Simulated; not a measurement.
# S2KCr2, CAM-B3LYP: a self-consistent calculation at fixed positions

Program: an electronic-structure code (development build), plane waves with its own PAW datasets. The cell is a known structure type with other elements put in, at an estimated volume. It was generated, and needn't be a real material.

## Input

Lengths are in Å, energies in eV and positions fractional. Keys for the starting density, mixing and convergence are left out.

```yaml
crystal:
  lattice:
    - [0.0, 3.806311, 0.0]
    - [3.806311, 0.0, 0.0]
    - [1.903156, 1.903156, -6.440407]
  atoms:
    - { symbol: S, position: [0.36, 0.36, 0.28] }
    - { symbol: S, position: [0.64, 0.64, 0.72] }
    - { symbol: K, position: [0.0, 0.0, 0.0] }
    - { symbol: Cr, position: [0.75, 0.25, 0.5], spin: 3.0 }
    - { symbol: Cr, position: [0.25, 0.75, 0.5], spin: 3.0 }
kpoints:
  mp_grid: { grid: [5, 5, 3], shift: [0, 0, 0] }
magnetization:
  spin_polarized: true
scf:
  occupations: { method: fermi_dirac }
hamiltonian:
  pseudopotentials: { kind: paw }
  xc: cam_b3lyp
basis:
  ecutwfc: 420
```

## Result

- Free energy: -10129.2972 eV per cell, -2025.8594 eV per atom (its zero depends on the PAW datasets)
- Energy extrapolated to zero smearing: -10129.2972 eV per cell
- Valence electrons: 49
- k-points at the start of the run: 24
- Spin: collinear
- Total spin moment of the cell: about 1.0 μB

Electrons near each atom are the smooth valence density's integral over a sphere (radii in Å: S 1.32, K 1.40, Cr 1.40). The spheres may overlap, only waves up to 11 Å⁻¹ are summed, and the values aren't ionic charges. The spin moments are the program's own, from other spheres that don't overlap.

| Atom | Electrons | Spin moment, μB |
|---|---|---|
| S 1 | 5.64 | 0.01 |
| S 2 | 5.64 | 0.01 |
| K 3 | 7.86 | 0.01 |
| Cr 4 | 13.65 | 3.50 |
| Cr 5 | 13.51 | -2.90 |

Long-wave Fourier components of the smooth valence density, as its integral over the cell times exp(-iG·r), in electrons:

| h k l | d, Å | Re | Im |
|---|---|---|---|
| 0 0 1 | 6.440 | -19.5 | 0.00 |
| 0 1 0 | 3.650 | 1.36 | -0.09 |
| 0 1 1 | 3.650 | 1.31 | 0.12 |
| 1 0 0 | 3.650 | 1.36 | 0.09 |
| 1 0 1 | 3.650 | 1.31 | -0.12 |
| 0 0 2 | 3.220 | 19.4 | 0.00 |
| 0 1 2 | 2.848 | 9.08 | -0.14 |
| 0 1 -1 | 2.848 | 9.09 | 0.04 |
| 1 0 2 | 2.848 | 9.08 | 0.14 |
| 1 0 -1 | 2.848 | 9.09 | -0.04 |
| 1 1 1 | 2.692 | -8.54 | 0.00 |
| 1 -1 0 | 2.692 | -8.61 | -0.09 |
| 1 1 0 | 2.483 | 20.0 | 0.00 |
| 1 1 2 | 2.483 | 19.8 | 0.00 |

This state isn't known to be the ground state. A hybrid can settle in a wrong state on a partly filled d or f shell, so these values are doubtful.
